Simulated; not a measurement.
# Zn2Co4O8, PBEsol: a self-consistent calculation at fixed positions

Program: an electronic-structure code (development build), plane waves with its own PAW datasets. The cell is a known structure type with other elements put in, at an estimated volume. It was generated, and needn't be a real material.

## Input

Lengths are in Å, energies in eV and positions fractional. Keys for the starting density, mixing and convergence are left out.

```yaml
crystal:
  lattice:
    - [0.0, 4.210406, 4.210406]
    - [4.210406, 0.0, 4.210406]
    - [4.210406, 4.210406, 0.0]
  atoms:
    - { symbol: Zn, position: [0.0, 0.0, 0.0] }
    - { symbol: Zn, position: [0.25, 0.25, 0.25] }
    - { symbol: Co, position: [0.625, 0.625, 0.625] }
    - { symbol: Co, position: [0.125, 0.625, 0.625] }
    - { symbol: Co, position: [0.625, 0.625, 0.125] }
    - { symbol: Co, position: [0.625, 0.125, 0.625] }
    - { symbol: O, position: [0.38, 0.38, 0.38] }
    - { symbol: O, position: [0.39, 0.87, 0.87] }
    - { symbol: O, position: [0.38, 0.38, 0.86] }
    - { symbol: O, position: [0.87, 0.39, 0.87] }
    - { symbol: O, position: [0.86, 0.38, 0.38] }
    - { symbol: O, position: [0.87, 0.87, 0.87] }
    - { symbol: O, position: [0.38, 0.86, 0.38] }
    - { symbol: O, position: [0.87, 0.87, 0.39] }
kpoints:
  mp_grid: { grid: [4, 4, 4], shift: [0.0, 0.0, 0.0] }
magnetization:
  spin_polarized: false
scf:
  occupations: { method: fermi_dirac }
  lower_state_search: "off"
hamiltonian:
  pseudopotentials: { kind: paw }
  xc: pbesol
basis:
  ecutwfc: 420
```

## Result

- Free energy: -31413.9237 eV per cell, -2243.8517 eV per atom (its zero depends on the PAW datasets)
- Energy extrapolated to zero smearing: -31413.8670 eV per cell
- Valence electrons: 140
- k-points at the start of the run: 8
- Spin: not polarised

Electrons near each atom are the smooth valence density's integral over a sphere (radii in Å: Zn 1.40, Co 1.39, O 0.95). The spheres may overlap, only waves up to 11 Å⁻¹ are summed, and the values aren't ionic charges.

| Atom | Electrons |
|---|---|
| Zn 1 | 12.16 |
| Zn 2 | 12.16 |
| Co 3 | 16.72 |
| Co 4 | 16.72 |
| Co 5 | 16.72 |
| Co 6 | 16.72 |
| O 7 | 5.57 |
| O 8 | 5.57 |
| O 9 | 5.57 |
| O 10 | 5.57 |
| O 11 | 5.57 |
| O 12 | 5.57 |
| O 13 | 5.57 |
| O 14 | 5.57 |

Long-wave Fourier components of the smooth valence density, as its integral over the cell times exp(-iG·r), in electrons:

| h k l | d, Å | Re | Im |
|---|---|---|---|
| 0 0 1 | 4.862 | -12.2 | 12.2 |
| 0 1 0 | 4.862 | -12.2 | 12.2 |
| 1 0 0 | 4.862 | -12.2 | 12.2 |
| 1 1 1 | 4.862 | -12.2 | -12.2 |
| 0 1 -1 | 2.977 | 16.8 | 0.00 |
| 1 0 -1 | 2.977 | 16.8 | 0.00 |
| 1 1 2 | 2.977 | 16.8 | 0.00 |
| 1 -1 0 | 2.977 | 16.8 | 0.00 |
| 1 2 1 | 2.977 | 16.8 | 0.00 |
| 2 1 1 | 2.977 | 16.8 | 0.00 |
| 0 1 2 | 2.539 | 23.4 | 23.4 |
| 0 2 1 | 2.539 | 23.4 | 23.4 |
| 1 0 2 | 2.539 | 23.4 | 23.4 |
| 1 1 -1 | 2.539 | 23.4 | -23.4 |

This state isn't known to be the ground state.
